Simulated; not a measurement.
# Fe2N2, PBE +U: a self-consistent calculation at fixed positions

Program: an electronic-structure code (development build), plane waves with its own PAW datasets. The cell is a known structure type with other elements put in, at an estimated volume. It was generated, and needn't be a real material.

## Input

Lengths are in Å, energies in eV and positions fractional. Keys for the starting density, mixing and convergence are left out.

```yaml
crystal:
  lattice:
    - [4.23342081, 2.1167104, 2.1167104]
    - [2.1167104, 4.23342081, 2.1167104]
    - [2.1167104, 2.1167104, 4.23342081]
  atoms:
    - { symbol: Fe, position: [0.0, 0.0, 0.0], spin: 5.0 }
    - { symbol: Fe, position: [0.5, 0.5, 0.5], spin: -5.0 }
    - { symbol: "N", position: [0.25, 0.25, 0.25] }
    - { symbol: "N", position: [0.75, 0.75, 0.75] }
kpoints:
  mp_grid: { grid: [7, 7, 7], shift: [0.0, 0.0, 0.0] }
magnetization:
  spin_polarized: true
scf:
  occupations: { method: fermi_dirac }
hamiltonian:
  pseudopotentials: { kind: paw }
  xc: pbe
  hubbard:
    projectors: all-electron-ortho-atomic
    sites: [{ species: Fe, l: d, u_eff: 4.74 }]
basis:
  ecutwfc: 420
```

## Result

- Free energy: -9722.8528 eV per cell, -2430.7132 eV per atom (its zero depends on the PAW datasets)
- Energy extrapolated to zero smearing: -9722.8512 eV per cell
- Valence electrons: 42
- k-points at the start of the run: 44
- Spin: collinear
- Total spin moment of the cell: about 0.0 μB

Electrons near each atom are the smooth valence density's integral over a sphere (radii in Å: Fe 1.40, N 1.02). The spheres may overlap, only waves up to 11 Å⁻¹ are summed, and the values aren't ionic charges. The spin moments are the program's own, from other spheres that don't overlap.

| Atom | Electrons | Spin moment, μB |
|---|---|---|
| Fe 1 | 15.72 | 3.70 |
| Fe 2 | 15.72 | -3.70 |
| N 3 | 4.96 | 0.00 |
| N 4 | 4.96 | 0.00 |

Long-wave Fourier components of the smooth valence density, as its integral over the cell times exp(-iG·r), in electrons:

| h k l | d, Å | Re | Im |
|---|---|---|---|
| 0 1 1 | 2.444 | 14.1 | 0.00 |
| 1 0 1 | 2.444 | 14.1 | 0.00 |
| 1 1 0 | 2.444 | 14.1 | 0.00 |
| 2 2 2 | 2.444 | 14.1 | 0.00 |
| 1 1 2 | 2.117 | 22.2 | 0.00 |
| 1 2 1 | 2.117 | 22.2 | 0.00 |
| 2 1 1 | 2.117 | 22.2 | 0.00 |
| 0 1 -1 | 1.497 | 13.9 | 0.00 |
| 1 0 -1 | 1.497 | 13.9 | 0.00 |
| 1 -1 0 | 1.497 | 13.9 | 0.00 |
| 2 3 3 | 1.497 | 13.9 | 0.00 |
| 3 2 3 | 1.497 | 13.9 | 0.00 |
| 3 3 2 | 1.497 | 13.9 | 0.00 |
| 0 0 2 | 1.276 | 7.97 | 0.00 |

This state isn't known to be the ground state.
